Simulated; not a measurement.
# Sn4Cu4La2HoAg3, PBEsol: a self-consistent calculation at fixed positions

Program: an electronic-structure code (development build), plane waves with its own PAW datasets. The cell is a stack of two films. It was generated, and needn't be a real material.

## Input

Lengths are in Å, energies in eV and positions fractional. Keys for the starting density, mixing and convergence are left out.

```yaml
crystal:
  lattice:
    - [4.359663, -0.034256, 0.000598]
    - [0.034256, -4.645392, -0.050375]
    - [0.002151, 0.181134, 15.98835]
  atoms:
    - { symbol: Sn, position: [0.147057, 0.451966, 0.222023] }
    - { symbol: Sn, position: [0.610427, 0.931932, 0.393096] }
    - { symbol: Cu, position: [0.057172, 0.454998, 0.051158] }
    - { symbol: Cu, position: [0.615625, 0.945292, 0.56969] }
    - { symbol: La, position: [0.097172, 0.445286, 0.473299] }
    - { symbol: La, position: [0.553235, 0.952557, 0.148351] }
    - { symbol: Sn, position: [0.593444, 0.394914, 0.670307] }
    - { symbol: Sn, position: [0.123928, 0.924665, 0.66556] }
    - { symbol: Cu, position: [0.576514, 0.456573, 0.314401] }
    - { symbol: Cu, position: [0.069064, 0.972968, 0.315181] }
    - { symbol: Ho, position: [0.106974, 0.234887, 0.798757] }
    - { symbol: Ag, position: [0.133658, 0.686578, 0.930964] }
    - { symbol: Ag, position: [0.61357, 0.69981, 0.815076] }
    - { symbol: Ag, position: [0.591487, 0.188847, 0.930794] }
kpoints:
  mp_grid: { grid: [4, 4, 2], shift: [0.0, 0.0, 0.5] }
magnetization:
  spin_polarized: false
scf:
  occupations: { method: gaussian, width: 0.0128 }
  lower_state_search: "off"
hamiltonian:
  pseudopotentials: { kind: paw }
  xc: pbesol
basis:
  ecutwfc: 420
```

## Result

- Free energy: -96249.7278 eV per cell, -6874.9806 eV per atom (its zero depends on the PAW datasets)
- Energy extrapolated to zero smearing: -96249.7238 eV per cell
- Valence electrons: 232
- k-points at the start of the run: 16
- Spin: not polarised

Electrons near each atom are the smooth valence density's integral over a sphere (radii in Å: Sn 1.40, Cu 1.40, La 1.40, Ho 1.40, Ag 1.40). The spheres may overlap, only waves up to 11 Å⁻¹ are summed, and the values aren't ionic charges.

| Atom | Electrons |
|---|---|
| Sn 1 | 12.42 |
| Sn 2 | 12.46 |
| Cu 3 | 18.44 |
| Cu 4 | 18.48 |
| La 5 | 8.09 |
| La 6 | 8.09 |
| Sn 7 | 12.35 |
| Sn 8 | 12.45 |
| Cu 9 | 18.63 |
| Cu 10 | 18.61 |
| Ho 11 | 19.16 |
| Ag 12 | 18.12 |
| Ag 13 | 18.11 |
| Ag 14 | 17.97 |

Long-wave Fourier components of the smooth valence density, as its integral over the cell times exp(-iG·r), in electrons:

| h k l | d, Å | Re | Im |
|---|---|---|---|
| 0 0 1 | 15.985 | 7.58 | 11.6 |
| 0 0 2 | 7.993 | -20.0 | 33.4 |
| 0 0 3 | 5.329 | 25.3 | 22.6 |
| 0 1 0 | 4.644 | -2.74 | -3.42 |
| 0 1 -1 | 4.486 | -31.0 | -17.3 |
| 0 1 1 | 4.434 | -32.3 | 1.16 |
| 1 0 0 | 4.359 | -1.67 | -2.29 |
| 1 0 1 | 4.206 | 15.9 | -26.9 |
| 1 0 -1 | 4.205 | 27.4 | -10.1 |
| 0 1 -2 | 4.055 | 5.52 | 7.63 |
| 0 0 4 | 3.996 | -11.7 | -28.5 |
| 0 1 2 | 3.977 | 0.57 | 6.10 |
| 1 0 2 | 3.828 | -2.55 | 2.49 |
| 1 0 -2 | 3.826 | 2.01 | 11.5 |

This state isn't known to be the ground state.
